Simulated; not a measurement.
# HfSi, r2SCAN: a self-consistent calculation at fixed positions

Program: an electronic-structure code (development build), plane waves with its own PAW datasets. The cell is a known structure type with other elements put in, at an estimated volume. It was generated, and needn't be a real material.

## Input

Lengths are in Å, energies in eV and positions fractional. Keys for the starting density, mixing and convergence are left out.

```yaml
crystal:
  lattice:
    - [0.0, 2.529667, 2.529667]
    - [2.529667, 0.0, 2.529667]
    - [2.529667, 2.529667, 0.0]
  atoms:
    - { symbol: Hf, position: [0.5, 0.5, 0.5] }
    - { symbol: Si, position: [0.0, 0.0, 0.0] }
kpoints:
  mp_grid: { grid: [6, 6, 6], shift: [0.0, 0.0, 0.0] }
magnetization:
  spin_polarized: false
scf:
  occupations: { method: fermi_dirac }
  lower_state_search: "off"
hamiltonian:
  pseudopotentials: { kind: paw }
  xc: r2scan
basis:
  ecutwfc: 500
```

## Result

- Free energy: -16372.9075 eV per cell, -8186.4538 eV per atom (its zero depends on the PAW datasets)
- Energy extrapolated to zero smearing: -16372.8998 eV per cell
- Valence electrons: 30
- k-points at the start of the run: 16
- Spin: not polarised

Electrons near each atom are the smooth valence density's integral over a sphere (radii in Å: Hf 1.40, Si 1.40). The spheres may overlap, only waves up to 11 Å⁻¹ are summed, and the values aren't ionic charges.

| Atom | Electrons |
|---|---|
| Hf 1 | 24.39 |
| Si 2 | 4.05 |

Long-wave Fourier components of the smooth valence density, as its integral over the cell times exp(-iG·r), in electrons:

| h k l | d, Å | Re | Im |
|---|---|---|---|
| 0 1 0 | 2.921 | -16.0 | 0.00 |
| 1 0 0 | 2.921 | -16.0 | 0.00 |
| 1 1 1 | 2.921 | -16.0 | 0.00 |
| 0 0 1 | 2.921 | -16.0 | 0.00 |
| 0 1 1 | 2.530 | 15.9 | 0.00 |
| 1 0 1 | 2.530 | 15.9 | 0.00 |
| 1 1 0 | 2.530 | 15.9 | 0.00 |
| 1 -1 0 | 1.789 | 10.4 | 0.00 |
| 1 2 1 | 1.789 | 10.4 | 0.00 |
| 2 1 1 | 1.789 | 10.4 | 0.00 |
| 0 1 -1 | 1.789 | 10.4 | 0.00 |
| 1 0 -1 | 1.789 | 10.4 | 0.00 |
| 1 1 2 | 1.789 | 10.4 | 0.00 |
| 1 -1 1 | 1.525 | -8.34 | 0.00 |

This state isn't known to be the ground state.
